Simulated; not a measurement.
# Ag2S6Ta2, a composed functional: a self-consistent calculation at fixed positions

Program: an electronic-structure code (development build), plane waves with its own PAW datasets. The cell matches entry 1509527 of the Crystallography Open Database, at 1.036 times its volume per atom.

## Input

Lengths are in Å, energies in eV and positions fractional. Keys for the starting density, mixing and convergence are left out.

```yaml
crystal:
  lattice:
    - [3.415683, 0.0, 0.0]
    - [1.707842, -7.114093, 0.0]
    - [0.0, 0.0, -7.840842]
  atoms:
    - { symbol: Ag, position: [0.998, 0.004, 0.75] }
    - { symbol: Ag, position: [0.002, 0.996, 0.25] }
    - { symbol: S, position: [0.893, 0.214, 0.015] }
    - { symbol: S, position: [0.107, 0.786, 0.515] }
    - { symbol: S, position: [0.675, 0.65, 0.836] }
    - { symbol: S, position: [0.325, 0.35, 0.336] }
    - { symbol: Ta, position: [0.2621, 0.4758, 0.012] }
    - { symbol: Ta, position: [0.7379, 0.5242, 0.512] }
    - { symbol: S, position: [0.668, 0.664, 0.186] }
    - { symbol: S, position: [0.332, 0.336, 0.686] }
kpoints:
  mp_grid: { grid: [3, 2, 1], shift: [0, 0, 0] }
magnetization:
  spin_polarized: false
scf:
  occupations: { method: fermi_dirac }
hamiltonian:
  pseudopotentials: { kind: paw }
  xc: { exchange: pbe, correlation: pbe, exx: { coeff: 0.387 } }
basis:
  ecutwfc: 420
```

## Result

The hybrid ran on the mesh above. Its free energy and density were then corrected to a 5×3×3 mesh, by adding the change that a PBE run showed between the two meshes.

- Free energy: -40475.0973 eV per cell, -4047.5097 eV per atom (its zero depends on the PAW datasets)
- Valence electrons: 100
- k-points at the start of the run: 4
- Spin: not polarised

Electrons near each atom are the smooth valence density's integral over a sphere (radii in Å: Ag 1.40, S 1.32, Ta 1.40). The spheres may overlap, only waves up to 11 Å⁻¹ are summed, and the values aren't ionic charges.

| Atom | Electrons |
|---|---|
| Ag 1 | 18.01 |
| Ag 2 | 18.01 |
| S 3 | 5.52 |
| S 4 | 5.52 |
| S 5 | 5.45 |
| S 6 | 5.45 |
| Ta 7 | 11.00 |
| Ta 8 | 11.00 |
| S 9 | 5.42 |
| S 10 | 5.42 |

Long-wave Fourier components of the smooth valence density, as its integral over the cell times exp(-iG·r), in electrons:

| h k l | d, Å | Re | Im |
|---|---|---|---|
| 0 1 0 | 7.114 | 3.78 | 0.00 |
| 0 1 1 | 5.269 | 0.63 | -5.06 |
| 0 1 -1 | 5.269 | -0.63 | -5.06 |
| 0 0 2 | 3.920 | -14.6 | -2.67 |
| 0 2 0 | 3.557 | 31.4 | 0.00 |
| 0 1 2 | 3.434 | -36.5 | 0.94 |
| 0 1 -2 | 3.434 | -36.5 | -0.94 |
| 1 0 0 | 3.321 | 25.0 | 0.00 |
| 1 1 0 | 3.321 | 25.0 | 0.00 |
| 0 2 1 | 3.239 | 1.41 | -3.32 |
| 0 2 -1 | 3.239 | -1.41 | -3.32 |
| 1 1 1 | 3.058 | 0.79 | 5.26 |
| 1 1 -1 | 3.058 | -0.79 | 5.26 |
| 1 0 1 | 3.058 | -0.79 | -5.26 |

This state isn't known to be the ground state.
